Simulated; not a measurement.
# Se2Cl5BeMo, a composed functional: a self-consistent calculation at fixed positions

Program: an electronic-structure code (development build), plane waves with its own PAW datasets. The cell is a crystal's, with a point defect. It was generated, and needn't be a real material.

## Input

Lengths are in Å, energies in eV and positions fractional. Keys for the starting density, mixing and convergence are left out.

```yaml
crystal:
  lattice:
    - [-0.057337, 4.797936, 4.739508]
    - [4.627571, 0.021728, 4.660443]
    - [4.682992, 4.774292, -0.033693]
  atoms:
    - { symbol: Se, position: [0.242662, 0.263374, 0.22345] }
    - { symbol: Se, position: [0.774514, 0.779312, 0.717579] }
    - { symbol: Cl, position: [0.769677, 0.225605, 0.234265] }
    - { symbol: Cl, position: [0.212286, 0.775358, 0.224194] }
    - { symbol: Cl, position: [0.229308, 0.735996, 0.816488] }
    - { symbol: Cl, position: [0.769661, 0.231354, 0.768448] }
    - { symbol: Cl, position: [0.224866, 0.180952, 0.806181] }
    - { symbol: Be, position: [0.731469, 0.836547, 0.174517] }
    - { symbol: Mo, position: [0.986723, 0.004411, 0.995578] }
kpoints:
  mp_grid: { grid: [3, 4, 4], shift: [0.0, 0.0, 0.5] }
magnetization:
  spin_polarized: false
scf:
  occupations: { method: fermi_dirac, width: 0.0477 }
  lower_state_search: "off"
hamiltonian:
  pseudopotentials: { kind: paw }
  xc: { exchange: b88, correlation: vwn5 }
basis:
  ecutwfc: 420
```

## Result

- Free energy: -21654.1518 eV per cell, -2406.0169 eV per atom (its zero depends on the PAW datasets)
- Energy extrapolated to zero smearing: -21654.1145 eV per cell
- Valence electrons: 83
- k-points at the start of the run: 24
- Spin: not polarised

Electrons near each atom are the smooth valence density's integral over a sphere (radii in Å: Se 1.40, Cl 1.28, Be 1.31, Mo 1.40). The spheres may overlap, only waves up to 11 Å⁻¹ are summed, and the values aren't ionic charges.

| Atom | Electrons |
|---|---|
| Se 1 | 14.62 |
| Se 2 | 14.61 |
| Cl 3 | 6.36 |
| Cl 4 | 6.38 |
| Cl 5 | 6.41 |
| Cl 6 | 6.38 |
| Cl 7 | 6.58 |
| Be 8 | 1.60 |
| Mo 9 | 14.14 |

Long-wave Fourier components of the smooth valence density, as its integral over the cell times exp(-iG·r), in electrons:

| h k l | d, Å | Re | Im |
|---|---|---|---|
| 1 0 0 | 5.518 | 18.5 | -3.50 |
| 0 0 1 | 5.481 | 17.9 | 4.00 |
| 1 1 1 | 5.428 | 12.9 | -3.33 |
| 0 1 0 | 5.395 | 17.6 | -4.55 |
| 1 0 1 | 4.775 | -9.68 | -5.18 |
| 1 1 0 | 4.716 | 0.20 | 4.86 |
| 0 1 1 | 4.683 | -9.53 | -0.60 |
| 2 1 1 | 3.371 | 27.3 | -2.47 |
| 1 0 -1 | 3.363 | 27.6 | -7.52 |
| 1 -1 0 | 3.344 | 20.2 | 2.35 |
| 1 1 2 | 3.343 | 20.7 | 5.71 |
| 0 1 -1 | 3.339 | 27.3 | -7.46 |
| 1 2 1 | 3.284 | 27.4 | -4.99 |
| 2 0 1 | 2.885 | 0.09 | -2.30 |

This state isn't known to be the ground state.
